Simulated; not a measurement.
# SiF6N2, PBE: a self-consistent calculation at fixed positions

Program: an electronic-structure code (development build), plane waves with its own PAW datasets. The cell is strained, with displaced atoms. It was generated, and needn't be a real material.

## Input

Lengths are in Å, energies in eV and positions fractional. Keys for the starting density, mixing and convergence are left out.

```yaml
crystal:
  lattice:
    - [5.692684, 0.043385, -0.045547]
    - [-2.808769, 4.91851, 0.230121]
    - [-0.037719, 0.198273, 4.833252]
  atoms:
    - { symbol: Si, position: [0.013178, 0.999804, 0.002576] }
    - { symbol: F, position: [0.15823, 0.867395, 0.217873] }
    - { symbol: F, position: [0.149387, 0.246052, 0.184412] }
    - { symbol: F, position: [0.716662, 0.876664, 0.204146] }
    - { symbol: F, position: [0.847036, 0.128667, 0.804993] }
    - { symbol: F, position: [0.267288, 0.121613, 0.802621] }
    - { symbol: F, position: [0.87461, 0.751588, 0.803154] }
    - { symbol: "N", position: [0.34348, 0.676265, 0.22396] }
    - { symbol: "N", position: [0.65643, 0.338182, 0.737298] }
kpoints:
  mp_grid: { grid: [4, 4, 4], shift: [0.5, 0.5, 0.5] }
magnetization:
  spin_polarized: false
scf:
  occupations: { method: fermi_dirac }
  lower_state_search: "off"
hamiltonian:
  pseudopotentials: { kind: paw }
  xc: pbe
basis:
  ecutwfc: 420
```

## Result

- Free energy: -6240.4544 eV per cell, -693.3838 eV per atom (its zero depends on the PAW datasets)
- Energy extrapolated to zero smearing: -6240.3238 eV per cell
- Valence electrons: 56
- k-points at the start of the run: 32
- Spin: not polarised

Electrons near each atom are the smooth valence density's integral over a sphere (radii in Å: Si 1.40, F 0.96, N 1.02). The spheres may overlap, only waves up to 11 Å⁻¹ are summed, and the values aren't ionic charges.

| Atom | Electrons |
|---|---|
| Si 1 | 9.39 |
| F 2 | 6.74 |
| F 3 | 6.83 |
| F 4 | 6.69 |
| F 5 | 6.72 |
| F 6 | 6.81 |
| F 7 | 6.77 |
| N 8 | 4.01 |
| N 9 | 3.95 |

Long-wave Fourier components of the smooth valence density, as its integral over the cell times exp(-iG·r), in electrons:

| h k l | d, Å | Re | Im |
|---|---|---|---|
| 1 0 0 | 4.964 | 11.0 | -1.03 |
| 0 1 0 | 4.927 | 16.2 | 0.28 |
| 1 -1 0 | 4.894 | 12.7 | -0.70 |
| 0 0 1 | 4.820 | 14.3 | -0.07 |
| 0 1 1 | 3.598 | 16.9 | -0.84 |
| 1 -1 -1 | 3.534 | -5.32 | 0.79 |
| 1 0 1 | 3.506 | -7.08 | 0.33 |
| 1 0 -1 | 3.412 | 16.9 | -2.22 |
| 1 -1 1 | 3.342 | 16.2 | 1.78 |
| 0 1 -1 | 3.311 | -4.75 | -0.08 |
| 1 1 0 | 2.865 | 0.81 | -0.35 |
| 2 -1 0 | 2.846 | -2.27 | -1.97 |
| 1 -2 0 | 2.825 | 1.34 | 1.86 |
| 1 1 1 | 2.535 | -4.10 | 0.18 |

This state isn't known to be the ground state.
